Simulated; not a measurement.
# S6P2Hg2, PBE: a self-consistent calculation at fixed positions

Program: an electronic-structure code (development build), plane waves with its own PAW datasets. The cell matches entry 1537461 of the Crystallography Open Database, at 0.979 times its volume per atom.

## Input

Lengths are in Å, energies in eV and positions fractional. Keys for the starting density, mixing and convergence are left out.

```yaml
crystal:
  lattice:
    - [6.207436, 0.0, 0.0]
    - [-3.028468, 5.429918, 0.0]
    - [-1.913364, -1.943488, 6.528432]
  atoms:
    - { symbol: S, position: [0.0761, 0.3345, 0.1901] }
    - { symbol: S, position: [0.9239, 0.6655, 0.8099] }
    - { symbol: S, position: [0.2883, 0.2543, 0.7368] }
    - { symbol: S, position: [0.7117, 0.7457, 0.2632] }
    - { symbol: S, position: [0.5024, 0.1401, 0.2804] }
    - { symbol: S, position: [0.4976, 0.8599, 0.7196] }
    - { symbol: P, position: [0.4546, 0.4375, 0.3312] }
    - { symbol: P, position: [0.5454, 0.5625, 0.6688] }
    - { symbol: Hg, position: [0.8822, 0.2511, 0.661] }
    - { symbol: Hg, position: [0.1178, 0.7489, 0.339] }
kpoints:
  mp_grid: { grid: [4, 4, 3], shift: [0.5, 0.0, 0.5] }
magnetization:
  spin_polarized: false
scf:
  occupations: { method: fermi_dirac }
  lower_state_search: "off"
hamiltonian:
  pseudopotentials: { kind: paw }
  xc: pbe
basis:
  ecutwfc: 420
```

## Result

- Free energy: -34552.3119 eV per cell, -3455.2312 eV per atom (its zero depends on the PAW datasets)
- Energy extrapolated to zero smearing: -34552.3118 eV per cell
- Valence electrons: 86
- k-points at the start of the run: 24
- Spin: not polarised

Electrons near each atom are the smooth valence density's integral over a sphere (radii in Å: S 1.32, P 1.39, Hg 1.40). The spheres may overlap, only waves up to 11 Å⁻¹ are summed, and the values aren't ionic charges.

| Atom | Electrons |
|---|---|
| S 1 | 5.45 |
| S 2 | 5.45 |
| S 3 | 5.48 |
| S 4 | 5.48 |
| S 5 | 5.44 |
| S 6 | 5.44 |
| P 7 | 5.56 |
| P 8 | 5.56 |
| Hg 9 | 18.57 |
| Hg 10 | 18.57 |

Long-wave Fourier components of the smooth valence density, as the integral over the cell of the density times exp(-iG·r), in electrons:

| h k l | d, Å | Re | Im |
|---|---|---|---|
| 0 0 1 | 6.528 | -21.7 | 0.00 |
| 1 -1 0 | 5.329 | -13.4 | 0.00 |
| 0 1 0 | 5.204 | -5.66 | 0.00 |
| 1 0 0 | 5.032 | 15.0 | 0.00 |
| 1 0 -1 | 4.981 | 10.5 | 0.00 |
| 0 1 -1 | 4.790 | -20.3 | 0.00 |
| 1 -1 -1 | 4.351 | 25.5 | 0.00 |
| 1 -1 1 | 3.936 | -7.72 | 0.00 |
| 0 1 1 | 3.599 | 18.7 | 0.00 |
| 1 0 1 | 3.418 | -18.7 | 0.00 |
| 1 0 -2 | 3.370 | -18.1 | 0.00 |
| 0 0 2 | 3.264 | -29.1 | 0.00 |
| 0 1 -2 | 3.208 | 25.9 | 0.00 |
| 1 1 -1 | 3.137 | -29.5 | 0.00 |

This state isn't known to be the ground state.
